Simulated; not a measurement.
# SrGeO3, r2SCAN: a self-consistent calculation at fixed positions

Program: an electronic-structure code (development build), plane waves with its own PAW datasets. The cell is a slab in vacuum. It was generated, and needn't be a real material.

## Input

Lengths are in Å, energies in eV and positions fractional. Keys for the starting density, mixing and convergence are left out.

```yaml
crystal:
  lattice:
    - [3.733663, 0.0, 0.0]
    - [-0.001132, -3.684758, 0.0]
    - [0.0, 0.0, 11.770997]
  atoms:
    - { symbol: Sr, position: [0.973184, 0.998399, 0.246214] }
    - { symbol: Ge, position: [0.441198, 0.486041, 0.078472] }
    - { symbol: O, position: [0.009361, 0.461831, 0.084602] }
    - { symbol: O, position: [0.510589, 0.53757, 0.247695] }
    - { symbol: O, position: [0.473911, 0.997097, 0.090538] }
kpoints:
  mp_grid: { grid: [5, 5, 1], shift: [0.0, 0.0, 0.0] }
magnetization:
  spin_polarized: false
scf:
  occupations: { method: fermi_dirac }
  lower_state_search: "off"
hamiltonian:
  pseudopotentials: { kind: paw }
  xc: r2scan
basis:
  ecutwfc: 500
```

## Result

- Free energy: -9564.9499 eV per cell, -1912.9900 eV per atom (its zero depends on the PAW datasets)
- Energy extrapolated to zero smearing: -9564.9498 eV per cell
- Valence electrons: 42
- k-points at the start of the run: 13
- Spin: not polarised

Electrons near each atom are the smooth valence density's integral over a sphere (radii in Å: Sr 1.40, Ge 1.40, O 0.95). The spheres may overlap, only waves up to 11 Å⁻¹ are summed, and the values aren't ionic charges.

| Atom | Electrons |
|---|---|
| Sr 1 | 8.09 |
| Ge 2 | 14.60 |
| O 3 | 5.89 |
| O 4 | 5.68 |
| O 5 | 5.79 |

Long-wave Fourier components of the smooth valence density, as its integral over the cell times exp(-iG·r), in electrons:

| h k l | d, Å | Re | Im |
|---|---|---|---|
| 0 0 1 | 11.771 | 22.4 | -27.9 |
| 0 0 2 | 5.886 | -1.74 | -20.9 |
| 0 0 3 | 3.924 | -0.44 | -9.56 |
| 1 0 0 | 3.734 | -9.08 | -3.61 |
| 0 1 0 | 3.685 | -9.45 | -0.77 |
| 1 0 1 | 3.559 | -9.12 | 0.08 |
| 1 0 -1 | 3.559 | -6.94 | -8.43 |
| 0 1 1 | 3.517 | -8.45 | 2.30 |
| 0 1 -1 | 3.517 | -8.97 | -5.73 |
| 1 0 2 | 3.153 | -8.53 | 3.93 |
| 1 0 -2 | 3.153 | -0.87 | -11.0 |
| 0 1 2 | 3.123 | -7.35 | 5.46 |
| 0 1 -2 | 3.123 | -4.22 | -9.70 |
| 0 0 4 | 2.943 | 0.28 | -15.3 |

This state isn't known to be the ground state.
